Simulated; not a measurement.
# K2Y2S4Mn2As2Li2, PBE: a self-consistent calculation at fixed positions

Program: an electronic-structure code (development build), plane waves with its own PAW datasets. The cell is a stack of two films. It was generated, and needn't be a real material.

## Input

Lengths are in Å, energies in eV and positions fractional. Keys for the starting density, mixing and convergence are left out.

```yaml
crystal:
  lattice:
    - [4.215841, -0.015966, -0.019278]
    - [-0.026698, 7.094594, -0.064287]
    - [-0.053807, -0.107301, 11.916646]
  atoms:
    - { symbol: K, position: [0.019692, 0.561551, 0.249306] }
    - { symbol: K, position: [0.447284, 0.453548, 0.546814] }
    - { symbol: "Y", position: [0.45323, 0.095165, 0.236703] }
    - { symbol: "Y", position: [0.027043, 0.959078, 0.537087] }
    - { symbol: S, position: [0.485714, 0.377992, 0.054733] }
    - { symbol: S, position: [0.996355, 0.228532, 0.380864] }
    - { symbol: S, position: [0.024915, 0.977466, 0.089465] }
    - { symbol: S, position: [0.534168, 0.858389, 0.411413] }
    - { symbol: Mn, position: [0.171969, 0.498555, 0.742029] }
    - { symbol: Mn, position: [0.704279, 0.544613, 0.938112] }
    - { symbol: As, position: [0.649464, 0.25725, 0.736367] }
    - { symbol: As, position: [0.115363, 0.778432, 0.907027] }
    - { symbol: Li, position: [0.118726, 0.992203, 0.760382] }
    - { symbol: Li, position: [0.668128, 0.037459, 0.925996] }
kpoints:
  mp_grid: { grid: [4, 3, 2], shift: [0.0, 0.5, 0.0] }
magnetization:
  spin_polarized: false
scf:
  occupations: { method: gaussian, width: 0.2418 }
  lower_state_search: "off"
hamiltonian:
  pseudopotentials: { kind: paw }
  xc: pbe
basis:
  ecutwfc: 420
```

## Result

- Free energy: -32305.8199 eV per cell, -2307.5586 eV per atom (its zero depends on the PAW datasets)
- Energy extrapolated to zero smearing: -32305.5784 eV per cell
- Valence electrons: 130
- k-points at the start of the run: 14
- Spin: not polarised

Electrons near each atom are the smooth valence density's integral over a sphere (radii in Å: K 1.40, Y 1.40, S 1.32, Mn 1.40, As 1.40, Li 1.40). The spheres may overlap, only waves up to 11 Å⁻¹ are summed, and the values aren't ionic charges.

| Atom | Electrons |
|---|---|
| K 1 | 7.85 |
| K 2 | 7.96 |
| Y 3 | 8.78 |
| Y 4 | 8.79 |
| S 5 | 5.39 |
| S 6 | 5.38 |
| S 7 | 5.29 |
| S 8 | 5.40 |
| Mn 9 | 14.01 |
| Mn 10 | 14.40 |
| As 11 | 13.94 |
| As 12 | 13.99 |
| Li 13 | 2.79 |
| Li 14 | 2.59 |

Long-wave Fourier components of the smooth valence density, as its integral over the cell times exp(-iG·r), in electrons:

| h k l | d, Å | Re | Im |
|---|---|---|---|
| 0 0 1 | 11.915 | 10.4 | 21.0 |
| 0 1 0 | 7.094 | -13.0 | -3.23 |
| 0 1 -1 | 6.144 | -10.9 | 30.6 |
| 0 1 1 | 6.047 | -9.25 | -5.79 |
| 0 0 2 | 5.957 | -6.33 | 12.7 |
| 0 1 -2 | 4.603 | 22.6 | 22.5 |
| 0 1 2 | 4.522 | -10.1 | 17.4 |
| 1 0 0 | 4.216 | 5.40 | -3.06 |
| 1 0 -1 | 3.986 | 2.57 | 4.65 |
| 0 0 3 | 3.972 | 0.71 | 6.92 |
| 1 0 1 | 3.963 | 2.13 | 8.63 |
| 1 -1 0 | 3.636 | -6.92 | -21.3 |
| 1 1 0 | 3.612 | 17.2 | 17.9 |
| 0 2 0 | 3.547 | 19.0 | 1.49 |

This state isn't known to be the ground state.
